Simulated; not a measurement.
# Si2CAl2, PBE: a self-consistent calculation at fixed positions

Program: an electronic-structure code (development build), plane waves with its own PAW datasets. The cell is a known structure type with other elements put in, then strained and with its atoms displaced. It was generated, and needn't be a real material.

## Input

Lengths are in Å, energies in eV and positions fractional. Keys for the starting density, mixing and convergence are left out.

```yaml
crystal:
  lattice:
    - [3.740758, -0.004254, -0.011041]
    - [-1.874063, 3.232471, -0.006645]
    - [-0.017331, -0.02205, 5.878437]
  atoms:
    - { symbol: Si, position: [0.332881, 0.668033, 0.25562] }
    - { symbol: Si, position: [0.657561, 0.335252, 0.738314] }
    - { symbol: C, position: [0.000646, 0.996618, 0.994722] }
    - { symbol: Al, position: [0.331161, 0.670508, 0.64624] }
    - { symbol: Al, position: [0.664895, 0.330948, 0.348723] }
kpoints:
  mp_grid: { grid: [6, 6, 3], shift: [0.5, 0.0, 0.5] }
magnetization:
  spin_polarized: false
scf:
  occupations: { method: cold, width: 0.0294 }
  lower_state_search: "off"
hamiltonian:
  pseudopotentials: { kind: paw }
  xc: pbe
basis:
  ecutwfc: 420
```

## Result

- Free energy: -2589.3771 eV per cell, -517.8754 eV per atom (its zero depends on the PAW datasets)
- Energy extrapolated to zero smearing: -2589.3772 eV per cell
- Valence electrons: 18
- k-points at the start of the run: 54
- Spin: not polarised

Electrons near each atom are the smooth valence density's integral over a sphere (radii in Å: Si 1.40, C 1.06, Al 1.40). The spheres may overlap, only waves up to 11 Å⁻¹ are summed, and the values aren't ionic charges.

| Atom | Electrons |
|---|---|
| Si 1 | 3.81 |
| Si 2 | 3.82 |
| C 3 | 3.15 |
| Al 4 | 2.88 |
| Al 5 | 2.88 |

Long-wave Fourier components of the smooth valence density, as its integral over the cell times exp(-iG·r), in electrons:

| h k l | d, Å | Re | Im |
|---|---|---|---|
| 0 0 1 | 5.878 | 0.72 | 0.07 |
| 1 -1 0 | 3.240 | 0.38 | -0.12 |
| 1 0 0 | 3.234 | 0.27 | -0.06 |
| 0 1 0 | 3.230 | 0.38 | 0.07 |
| 0 0 2 | 2.939 | -0.19 | 0.06 |
| 1 0 -1 | 2.844 | 3.56 | -0.05 |
| 0 1 -1 | 2.840 | 1.41 | 0.00 |
| 1 -1 -1 | 2.839 | 1.39 | -0.16 |
| 1 -1 1 | 2.836 | 3.60 | 0.12 |
| 1 0 1 | 2.823 | 1.44 | 0.01 |
| 0 1 1 | 2.822 | 3.52 | 0.12 |
| 1 0 -2 | 2.185 | 1.27 | -0.10 |
| 0 1 -2 | 2.182 | 1.73 | -0.08 |
| 1 -1 -2 | 2.179 | 1.72 | -0.11 |

This state isn't known to be the ground state.
